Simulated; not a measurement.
# PbCoO3, a composed functional: a self-consistent calculation at fixed positions

Program: an electronic-structure code (development build), plane waves with its own PAW datasets. The cell is a known structure type with other elements put in, at an estimated volume. It was generated, and needn't be a real material.

## Input

Lengths are in Å, energies in eV and positions fractional. Keys for the starting density, mixing and convergence are left out.

```yaml
crystal:
  lattice:
    - [3.85299426, 0.0, 0.0]
    - [0.0, 3.85299426, 0.0]
    - [0.0, 0.0, 4.12601801]
  atoms:
    - { symbol: Pb, position: [0.0, 0.0, 0.0] }
    - { symbol: Co, position: [0.5, 0.5, 0.54] }
    - { symbol: O, position: [0.5, 0.5, 0.118] }
    - { symbol: O, position: [0.5, 0.0, 0.621] }
    - { symbol: O, position: [0.0, 0.5, 0.621] }
kpoints:
  mp_grid: { grid: [5, 5, 4], shift: [0.5, 0.5, 0.0] }
magnetization:
  spin_polarized: false
scf:
  occupations: { method: fermi_dirac }
  lower_state_search: "off"
hamiltonian:
  pseudopotentials: { kind: paw }
  xc:
    exchange: { pbe: { weight: 1.0, kappa: 1.22, mu: 0.1762 } }
    correlation: pbe
basis:
  ecutwfc: 420
```

## Result

- Free energy: -18641.9440 eV per cell, -3728.3888 eV per atom (its zero depends on the PAW datasets)
- Energy extrapolated to zero smearing: -18641.8750 eV per cell
- Valence electrons: 49
- k-points at the start of the run: 18
- Spin: not polarised

Electrons near each atom are the smooth valence density's integral over a sphere (radii in Å: Pb 1.40, Co 1.39, O 0.95). The spheres may overlap, only waves up to 11 Å⁻¹ are summed, and the values aren't ionic charges.

| Atom | Electrons |
|---|---|
| Pb 1 | 11.79 |
| Co 2 | 17.53 |
| O 3 | 5.58 |
| O 4 | 5.59 |
| O 5 | 5.59 |

Long-wave Fourier components of the smooth valence density, as the integral over the cell of the density times exp(-iG·r), in electrons:

| h k l | d, Å | Re | Im |
|---|---|---|---|
| 0 0 1 | 4.126 | -7.70 | 7.07 |
| 0 1 0 | 3.853 | -9.57 | 0.00 |
| 1 0 0 | 3.853 | -9.57 | 0.00 |
| 0 1 1 | 2.816 | 15.5 | -0.10 |
| 0 1 -1 | 2.816 | 15.5 | 0.10 |
| 1 0 1 | 2.816 | 15.5 | -0.10 |
| 1 0 -1 | 2.816 | 15.5 | 0.10 |
| 1 1 0 | 2.724 | 14.3 | 0.00 |
| 1 -1 0 | 2.724 | 14.3 | 0.00 |
| 1 1 1 | 2.273 | 2.73 | -4.64 |
| 1 1 -1 | 2.273 | 2.73 | 4.64 |
| 1 -1 1 | 2.273 | 2.73 | -4.64 |
| 1 -1 -1 | 2.273 | 2.73 | 4.64 |
| 0 0 2 | 2.063 | 13.7 | -14.1 |

This state isn't known to be the ground state. Spin polarisation was switched off, and a magnetic state may lie much lower.
